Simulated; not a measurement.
# SrFe2As2, a composed functional: a self-consistent calculation at fixed positions

Program: an electronic-structure code (development build), plane waves with its own PAW datasets. The cell is strained, with displaced atoms. It was generated, and needn't be a real material.

## Input

Lengths are in Å, energies in eV and positions fractional. Keys for the starting density, mixing and convergence are left out.

```yaml
crystal:
  lattice:
    - [-2.702532, 2.720557, -0.065893]
    - [0.126071, 2.701166, 6.083512]
    - [2.75112, 2.769681, 0.026449]
  atoms:
    - { symbol: Sr, position: [0.969273, 0.018279, 0.000966] }
    - { symbol: Fe, position: [0.744008, 0.507424, 0.249938] }
    - { symbol: Fe, position: [0.219582, 0.536459, 0.696558] }
    - { symbol: As, position: [0.655159, 0.730669, 0.587365] }
    - { symbol: As, position: [0.330698, 0.332692, 0.291189] }
kpoints:
  mp_grid: { grid: [5, 3, 5], shift: [0.5, 0.0, 0.5] }
magnetization:
  spin_polarized: false
scf:
  occupations: { method: cold, width: 0.0419 }
  lower_state_search: "off"
hamiltonian:
  pseudopotentials: { kind: paw }
  xc: { exchange: r2scan, correlation: pbe }
basis:
  ecutwfc: 500
```

## Result

- Free energy: -22254.9651 eV per cell, -4450.9930 eV per atom (its zero depends on the PAW datasets)
- Energy extrapolated to zero smearing: -22254.9653 eV per cell
- Valence electrons: 72
- k-points at the start of the run: 38
- Spin: not polarised

Electrons near each atom are the smooth valence density's integral over a sphere (radii in Å: Sr 1.40, Fe 1.40, As 1.40). The spheres may overlap, only waves up to 11 Å⁻¹ are summed, and the values aren't ionic charges.

| Atom | Electrons |
|---|---|
| Sr 1 | 8.03 |
| Fe 2 | 16.31 |
| Fe 3 | 16.27 |
| As 4 | 14.65 |
| As 5 | 14.73 |

Long-wave Fourier components of the smooth valence density, as its integral over the cell times exp(-iG·r), in electrons:

| h k l | d, Å | Re | Im |
|---|---|---|---|
| 0 1 0 | 6.100 | -29.4 | 4.80 |
| 0 1 1 | 3.733 | -5.23 | -3.06 |
| 0 0 1 | 3.703 | -11.2 | -5.87 |
| 1 0 0 | 3.693 | -4.36 | 0.81 |
| 1 1 0 | 3.622 | -8.38 | 2.67 |
| 0 2 0 | 3.050 | 11.3 | -0.88 |
| 1 -1 0 | 2.838 | 18.8 | 4.92 |
| 0 2 1 | 2.836 | 23.0 | -1.36 |
| 0 1 -1 | 2.797 | 24.8 | -12.1 |
| 1 1 1 | 2.745 | 1.33 | 1.49 |
| 1 2 0 | 2.743 | 18.3 | -5.86 |
| 1 0 -1 | 2.725 | 0.23 | -4.32 |
| 1 -1 -1 | 2.520 | 17.0 | 3.86 |
| 1 0 1 | 2.517 | 16.8 | 3.54 |

This state isn't known to be the ground state.
